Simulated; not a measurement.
# Rh3Pa, PBE: a self-consistent calculation at fixed positions

Program: an electronic-structure code (development build), plane waves with its own PAW datasets. The cell is strained, with displaced atoms. It was generated, and needn't be a real material.

## Input

Lengths are in Å, energies in eV and positions fractional. Keys for the starting density, mixing and convergence are left out.

```yaml
crystal:
  lattice:
    - [4.000399, -0.041486, 0.061697]
    - [-0.041486, 4.077571, 0.00986]
    - [0.061697, 0.00986, 4.121407]
  atoms:
    - { symbol: Rh, position: [0.011524, 0.462622, 0.511949] }
    - { symbol: Rh, position: [0.501982, 0.024824, 0.525439] }
    - { symbol: Rh, position: [0.515392, 0.471821, 0.034508] }
    - { symbol: Pa, position: [0.986001, 0.948353, 0.980568] }
kpoints:
  mp_grid: { grid: [5, 5, 5], shift: [0.0, 0.5, 0.0] }
magnetization:
  spin_polarized: false
scf:
  occupations: { method: fermi_dirac }
  lower_state_search: "off"
hamiltonian:
  pseudopotentials: { kind: paw }
  xc: pbe
basis:
  ecutwfc: 420
```

## Result

- Free energy: -32859.6381 eV per cell, -8214.9095 eV per atom (its zero depends on the PAW datasets)
- Energy extrapolated to zero smearing: -32859.5722 eV per cell
- Valence electrons: 64
- k-points at the start of the run: 63
- Spin: not polarised

Electrons near each atom are the smooth valence density's integral over a sphere (radii in Å: Rh 1.40, Pa 1.40). The spheres may overlap, only waves up to 11 Å⁻¹ are summed, and the values aren't ionic charges.

| Atom | Electrons |
|---|---|
| Rh 1 | 16.40 |
| Rh 2 | 16.43 |
| Rh 3 | 16.42 |
| Pa 4 | 9.95 |

Long-wave Fourier components of the smooth valence density, as its integral over the cell times exp(-iG·r), in electrons:

| h k l | d, Å | Re | Im |
|---|---|---|---|
| 0 0 1 | 4.120 | -5.98 | 1.19 |
| 0 1 0 | 4.077 | -5.83 | -5.06 |
| 1 0 0 | 3.998 | -5.87 | 1.12 |
| 1 0 1 | 2.914 | -5.65 | 3.93 |
| 0 1 1 | 2.906 | -6.06 | 7.24 |
| 0 1 -1 | 2.890 | -5.82 | -0.01 |
| 1 -1 0 | 2.885 | -5.94 | -2.15 |
| 1 0 -1 | 2.827 | -6.04 | 0.12 |
| 1 1 0 | 2.826 | -6.12 | 2.53 |
| 1 -1 1 | 2.384 | 26.5 | -7.60 |
| 1 1 1 | 2.358 | 26.8 | -1.75 |
| 1 -1 -1 | 2.343 | 26.7 | -0.82 |
| 1 1 -1 | 2.303 | 26.1 | 4.93 |
| 0 0 2 | 2.060 | 21.5 | -5.75 |

This state isn't known to be the ground state.
